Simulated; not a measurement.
# Ba2Ti2O6, r2SCAN: a self-consistent calculation at fixed positions

Program: an electronic-structure code (development build), plane waves with its own PAW datasets. The cell matches entry 1559963 of the Crystallography Open Database, at 1.021 times its volume per atom.

## Input

Lengths are in Å, energies in eV and positions fractional. Keys for the starting density, mixing and convergence are left out.

```yaml
crystal:
  lattice:
    - [4.06376359, 0.0, 4.06376359]
    - [0.0, 4.06376359, 0.0]
    - [4.06376359, 0.0, -4.06376359]
  atoms:
    - { symbol: Ba, position: [0.0, 0.0, 0.0] }
    - { symbol: Ba, position: [0.5, 0.0, 0.5] }
    - { symbol: Ti, position: [0.0, 0.5, 0.5] }
    - { symbol: Ti, position: [0.5, 0.5, 0.0] }
    - { symbol: O, position: [0.25, 0.5, 0.25] }
    - { symbol: O, position: [0.75, 0.5, 0.75] }
    - { symbol: O, position: [0.25, 0.5, 0.75] }
    - { symbol: O, position: [0.75, 0.5, 0.25] }
    - { symbol: O, position: [0.0, 0.0, 0.5] }
    - { symbol: O, position: [0.5, 0.0, 0.0] }
kpoints:
  mp_grid: { grid: [3, 5, 3], shift: [0.5, 0.5, 0.5] }
magnetization:
  spin_polarized: false
scf:
  occupations: { method: fermi_dirac }
hamiltonian:
  pseudopotentials: { kind: paw }
  xc: r2scan
basis:
  ecutwfc: 500
```

## Result

- Free energy: -20367.4082 eV per cell, -2036.7408 eV per atom (its zero depends on the PAW datasets)
- Energy extrapolated to zero smearing: -20367.4082 eV per cell
- Valence electrons: 80
- k-points at the start of the run: 9
- Spin: not polarised

Electrons near each atom are the smooth valence density's integral over a sphere (radii in Å: Ba 1.40, Ti 1.40, O 0.95). The spheres may overlap, only waves up to 11 Å⁻¹ are summed, and the values aren't ionic charges.

| Atom | Electrons |
|---|---|
| Ba 1 | 7.40 |
| Ba 2 | 7.40 |
| Ti 3 | 11.39 |
| Ti 4 | 11.39 |
| O 5 | 5.71 |
| O 6 | 5.71 |
| O 7 | 5.71 |
| O 8 | 5.71 |
| O 9 | 5.71 |
| O 10 | 5.71 |

Long-wave Fourier components of the smooth valence density, as its integral over the cell times exp(-iG·r), in electrons:

| h k l | d, Å | Re | Im |
|---|---|---|---|
| 0 1 0 | 4.064 | -17.1 | 0.00 |
| 1 0 1 | 4.064 | -17.1 | 0.00 |
| 1 0 -1 | 4.064 | -17.1 | 0.00 |
| 0 0 2 | 2.873 | 11.2 | 0.00 |
| 1 1 1 | 2.873 | 11.2 | 0.00 |
| 1 1 -1 | 2.873 | 11.2 | 0.00 |
| 1 -1 1 | 2.873 | 11.2 | 0.00 |
| 1 -1 -1 | 2.873 | 11.2 | 0.00 |
| 2 0 0 | 2.873 | 11.2 | 0.00 |
| 0 1 2 | 2.346 | 14.6 | 0.00 |
| 0 1 -2 | 2.346 | 14.6 | 0.00 |
| 2 1 0 | 2.346 | 14.6 | 0.00 |
| 2 -1 0 | 2.346 | 14.6 | 0.00 |
| 0 2 0 | 2.032 | 30.4 | 0.00 |

This state isn't known to be the ground state.
